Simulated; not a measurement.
# PtCoF6, a composed functional: a self-consistent calculation at fixed positions

Program: an electronic-structure code (development build), plane waves with its own PAW datasets. The cell is strained, with displaced atoms. It was generated, and needn't be a real material.

## Input

Lengths are in Å, energies in eV and positions fractional. Keys for the starting density, mixing and convergence are left out.

```yaml
crystal:
  lattice:
    - [4.942105, 0.002555, -0.014414]
    - [-2.46884, 4.211927, -0.001918]
    - [-0.014746, -2.8185, 4.542879]
  atoms:
    - { symbol: Pt, position: [0.005027, 0.012378, 0.001507] }
    - { symbol: Co, position: [0.500315, 0.004525, 0.486344] }
    - { symbol: F, position: [0.256244, 0.902496, 0.777542] }
    - { symbol: F, position: [0.848645, 0.108342, 0.775083] }
    - { symbol: F, position: [0.620897, 0.494887, 0.740765] }
    - { symbol: F, position: [0.781134, 0.143062, 0.248887] }
    - { symbol: F, position: [0.109509, 0.890922, 0.239411] }
    - { symbol: F, position: [0.350901, 0.478222, 0.248109] }
kpoints:
  mp_grid: { grid: [5, 5, 4], shift: [0.0, 0.0, 0.5] }
magnetization:
  spin_polarized: false
scf:
  occupations: { method: fermi_dirac }
  lower_state_search: "off"
hamiltonian:
  pseudopotentials: { kind: paw }
  xc:
    exchange: { pbe: { weight: 1.0, kappa: 0.789, mu: 0.1055 } }
    correlation: pbe
basis:
  ecutwfc: 420
```

## Result

- Free energy: -22192.8302 eV per cell, -2774.1038 eV per atom (its zero depends on the PAW datasets)
- Energy extrapolated to zero smearing: -22192.7238 eV per cell
- Valence electrons: 77
- k-points at the start of the run: 50
- Spin: not polarised

Electrons near each atom are the smooth valence density's integral over a sphere (radii in Å: Pt 1.40, Co 1.39, F 0.96). The spheres may overlap, only waves up to 11 Å⁻¹ are summed, and the values aren't ionic charges.

| Atom | Electrons |
|---|---|
| Pt 1 | 18.95 |
| Co 2 | 16.95 |
| F 3 | 6.78 |
| F 4 | 6.86 |
| F 5 | 6.73 |
| F 6 | 6.80 |
| F 7 | 6.82 |
| F 8 | 6.84 |

Long-wave Fourier components of the smooth valence density, as the integral over the cell of the density times exp(-iG·r), in electrons:

| h k l | d, Å | Re | Im |
|---|---|---|---|
| 0 0 1 | 4.537 | 1.65 | -1.49 |
| 1 -1 0 | 4.070 | 0.77 | 0.16 |
| 1 0 0 | 4.061 | 0.24 | -0.10 |
| 0 1 -1 | 4.030 | 2.55 | -0.10 |
| 1 0 -1 | 3.626 | 32.3 | 1.11 |
| 1 -1 1 | 3.607 | 30.6 | 0.82 |
| 0 1 0 | 3.575 | 31.3 | -3.51 |
| 1 -1 -1 | 2.663 | 15.3 | 0.88 |
| 0 1 -2 | 2.653 | 15.8 | -3.73 |
| 1 0 1 | 2.651 | 17.0 | -2.86 |
| 2 -1 0 | 2.471 | 6.39 | -0.48 |
| 1 1 -1 | 2.443 | 8.75 | -1.77 |
| 1 -2 1 | 2.441 | 5.42 | 2.19 |
| 1 0 -2 | 2.302 | -3.69 | 0.74 |

This state isn't known to be the ground state. Spin polarisation was switched off, and a magnetic state may lie much lower.
